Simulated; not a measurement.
# Cu3Hg4Ti2LaO3, a composed functional: a self-consistent calculation at fixed positions

Program: an electronic-structure code (development build), plane waves with its own PAW datasets. The cell is a stack of two films. It was generated, and needn't be a real material.

## Input

Lengths are in Å, energies in eV and positions fractional. Keys for the starting density, mixing and convergence are left out.

```yaml
crystal:
  lattice:
    - [4.237068, -0.003224, -0.052979]
    - [0.003165, -4.074429, -0.031845]
    - [-0.140974, 0.086331, 11.046235]
  atoms:
    - { symbol: Cu, position: [0.853945, 0.483312, 0.076733] }
    - { symbol: Cu, position: [0.351385, 0.997371, 0.39014] }
    - { symbol: Hg, position: [0.847751, 0.989937, 0.233615] }
    - { symbol: Hg, position: [0.343232, 0.481992, 0.53963] }
    - { symbol: Hg, position: [0.349151, 0.991758, 0.077532] }
    - { symbol: Hg, position: [0.848831, 0.489959, 0.384208] }
    - { symbol: Ti, position: [0.344371, 0.482674, 0.232069] }
    - { symbol: Ti, position: [0.852226, 0.987991, 0.544035] }
    - { symbol: Cu, position: [0.184866, 0.054572, 0.903554] }
    - { symbol: La, position: [0.688081, 0.566694, 0.749059] }
    - { symbol: O, position: [0.686438, 0.055119, 0.90315] }
    - { symbol: O, position: [0.186327, 0.060203, 0.751995] }
    - { symbol: O, position: [0.185397, 0.568009, 0.902135] }
kpoints:
  mp_grid: { grid: [4, 5, 2], shift: [0.0, 0.5, 0.5] }
magnetization:
  spin_polarized: false
scf:
  occupations: { method: fermi_dirac }
  lower_state_search: "off"
hamiltonian:
  pseudopotentials: { kind: paw }
  xc:
    exchange: { pbe: { weight: 1.0, kappa: 1.257, mu: 0.2783 } }
    correlation: lda
total_charge: -1
basis:
  ecutwfc: 420
```

## Result

- Free energy: -89320.1918 eV per cell, -6870.7840 eV per atom (its zero depends on the PAW datasets)
- Energy extrapolated to zero smearing: -89320.0267 eV per cell
- Valence electrons: 191
- k-points at the start of the run: 20
- Spin: not polarised

Electrons near each atom are the smooth valence density's integral over a sphere (radii in Å: Cu 1.40, Hg 1.40, Ti 1.40, La 1.40, O 0.95). The spheres may overlap, only waves up to 11 Å⁻¹ are summed, and the values aren't ionic charges.

| Atom | Electrons |
|---|---|
| Cu 1 | 18.48 |
| Cu 2 | 18.88 |
| Hg 3 | 19.13 |
| Hg 4 | 19.08 |
| Hg 5 | 19.24 |
| Hg 6 | 19.17 |
| Ti 7 | 11.21 |
| Ti 8 | 11.00 |
| Cu 9 | 20.36 |
| La 10 | 8.30 |
| O 11 | 5.66 |
| O 12 | 5.76 |
| O 13 | 5.66 |

Long-wave Fourier components of the smooth valence density, as its integral over the cell times exp(-iG·r), in electrons:

| h k l | d, Å | Re | Im |
|---|---|---|---|
| 0 0 1 | 11.043 | 3.28 | -31.5 |
| 0 0 2 | 5.521 | 18.4 | 13.1 |
| 1 0 0 | 4.236 | 7.03 | -14.8 |
| 0 1 0 | 4.074 | 14.8 | -7.17 |
| 1 0 -1 | 3.989 | -3.46 | -3.81 |
| 1 0 1 | 3.922 | 24.5 | -5.88 |
| 0 1 -1 | 3.842 | 15.0 | -4.28 |
| 0 1 1 | 3.803 | 18.3 | -2.65 |
| 0 0 3 | 3.681 | -10.8 | -3.28 |
| 1 0 -2 | 3.403 | -17.6 | -18.6 |
| 1 0 2 | 3.321 | 10.0 | -9.91 |
| 0 1 -2 | 3.303 | -9.23 | -21.1 |
| 0 1 2 | 3.254 | -1.43 | 14.7 |
| 1 1 0 | 2.938 | -9.10 | -24.8 |

This state isn't known to be the ground state.
